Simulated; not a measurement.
# Sn4Hf4, r2SCAN: a self-consistent calculation at fixed positions

Program: an electronic-structure code (development build), plane waves with its own PAW datasets. The cell is a slab in vacuum. It was generated, and needn't be a real material.

## Input

Lengths are in Å, energies in eV and positions fractional. Keys for the starting density, mixing and convergence are left out.

```yaml
crystal:
  lattice:
    - [5.551127, 0.0, 0.0]
    - [0.187896, -5.488733, 0.0]
    - [0.0, 0.0, 21.55815402]
  atoms:
    - { symbol: Sn, position: [0.832135, 0.853089, 0.39428237] }
    - { symbol: Sn, position: [0.127527, 0.6423, 0.52594224] }
    - { symbol: Sn, position: [0.652789, 0.34904, 0.47439262] }
    - { symbol: Sn, position: [0.318708, 0.172421, 0.59756829] }
    - { symbol: Hf, position: [0.128228, 0.165016, 0.47785709] }
    - { symbol: Hf, position: [0.849098, 0.310915, 0.60571763] }
    - { symbol: Hf, position: [0.331951, 0.645837, 0.39435452] }
    - { symbol: Hf, position: [0.645494, 0.823827, 0.51615377] }
kpoints:
  mp_grid: { grid: [3, 4, 1], shift: [0.5, 0.5, 0.0] }
magnetization:
  spin_polarized: false
scf:
  occupations: { method: fermi_dirac }
  lower_state_search: "off"
hamiltonian:
  pseudopotentials: { kind: paw }
  xc: r2scan
efield:
  axis: 3
  dipole_correction: true
  amplitude: -0.289
basis:
  ecutwfc: 500
```

## Result

- Free energy: -87081.7606 eV per cell, -10885.2201 eV per atom (its zero depends on the PAW datasets)
- Energy extrapolated to zero smearing: -87081.6546 eV per cell
- Valence electrons: 160
- k-points at the start of the run: 6
- Spin: not polarised

Electrons near each atom are the smooth valence density's integral over a sphere (radii in Å: Sn 1.40, Hf 1.40). The spheres may overlap, only waves up to 11 Å⁻¹ are summed, and the values aren't ionic charges.

| Atom | Electrons |
|---|---|
| Sn 1 | 12.32 |
| Sn 2 | 12.45 |
| Sn 3 | 12.49 |
| Sn 4 | 12.41 |
| Hf 5 | 23.98 |
| Hf 6 | 23.83 |
| Hf 7 | 23.75 |
| Hf 8 | 23.95 |

Long-wave Fourier components of the smooth valence density, as its integral over the cell times exp(-iG·r), in electrons:

| h k l | d, Å | Re | Im |
|---|---|---|---|
| 0 0 1 | 21.558 | -141 | -1.41 |
| 0 0 2 | 10.779 | 93.7 | 2.09 |
| 0 0 3 | 7.186 | -39.1 | -1.82 |
| 1 0 0 | 5.548 | 6.25 | 0.99 |
| 0 1 0 | 5.489 | -1.88 | -3.66 |
| 0 0 4 | 5.389 | -0.53 | 1.08 |
| 1 0 1 | 5.373 | -17.2 | 6.10 |
| 1 0 -1 | 5.373 | 6.56 | -8.29 |
| 0 1 1 | 5.319 | 27.2 | 4.36 |
| 0 1 -1 | 5.319 | -27.7 | 1.65 |
| 1 0 2 | 4.933 | 21.9 | -9.14 |
| 1 0 -2 | 4.933 | -15.9 | 12.1 |
| 0 1 2 | 4.891 | -33.9 | -3.28 |
| 0 1 -2 | 4.891 | 45.2 | 0.85 |

This state isn't known to be the ground state.
